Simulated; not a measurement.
# Ba2I2F2, PBE: a self-consistent calculation at fixed positions

Program: an electronic-structure code (development build), plane waves with its own PAW datasets. The cell is a slab in vacuum. It was generated, and needn't be a real material.

## Input

Lengths are in Å, energies in eV and positions fractional. Keys for the starting density, mixing and convergence are left out.

```yaml
crystal:
  lattice:
    - [8.134929, 0.0, 0.0]
    - [0.021383, 4.830407, 0.0]
    - [0.0, 0.0, 13.876131]
  atoms:
    - { symbol: Ba, position: [0.162858, 0.233097, 0.083719] }
    - { symbol: Ba, position: [0.805155, 0.752457, 0.248601] }
    - { symbol: I, position: [0.634564, 0.256028, 0.081743] }
    - { symbol: I, position: [0.320011, 0.775414, 0.261474] }
    - { symbol: F, position: [0.987595, 0.756027, 0.088573] }
    - { symbol: F, position: [0.972684, 0.253303, 0.250915] }
kpoints:
  mp_grid: { grid: [3, 4, 1], shift: [0.5, 0.0, 0.0] }
magnetization:
  spin_polarized: false
scf:
  occupations: { method: fermi_dirac }
  lower_state_search: "off"
hamiltonian:
  pseudopotentials: { kind: paw }
  xc: pbe
basis:
  ecutwfc: 420
```

## Result

- Free energy: -28551.3938 eV per cell, -4758.5656 eV per atom (its zero depends on the PAW datasets)
- Energy extrapolated to zero smearing: -28551.3938 eV per cell
- Valence electrons: 68
- k-points at the start of the run: 7
- Spin: not polarised

Electrons near each atom are the smooth valence density's integral over a sphere (radii in Å: Ba 1.40, I 1.40, F 0.96). The spheres may overlap, only waves up to 11 Å⁻¹ are summed, and the values aren't ionic charges.

| Atom | Electrons |
|---|---|
| Ba 1 | 7.27 |
| Ba 2 | 7.28 |
| I 3 | 15.10 |
| I 4 | 15.10 |
| F 5 | 6.66 |
| F 6 | 6.65 |

Long-wave Fourier components of the smooth valence density, as its integral over the cell times exp(-iG·r), in electrons:

| h k l | d, Å | Re | Im |
|---|---|---|---|
| 0 0 1 | 13.876 | 27.3 | -49.5 |
| 1 0 0 | 8.135 | 3.41 | -0.05 |
| 1 0 1 | 7.018 | -2.28 | 2.78 |
| 1 0 -1 | 7.018 | 3.83 | 9.70 |
| 0 0 2 | 6.938 | -15.1 | -24.0 |
| 1 0 2 | 5.279 | 3.63 | 6.82 |
| 1 0 -2 | 5.279 | -9.81 | 10.2 |
| 0 1 0 | 4.830 | 2.52 | -0.14 |
| 0 0 3 | 4.625 | 2.47 | -0.26 |
| 0 1 1 | 4.562 | 6.56 | -14.2 |
| 0 1 -1 | 4.562 | -6.26 | -9.64 |
| 1 1 0 | 4.162 | 11.9 | -0.39 |
| 1 -1 0 | 4.145 | -12.1 | -4.82 |
| 2 0 0 | 4.067 | -3.69 | -0.98 |

This state isn't known to be the ground state.
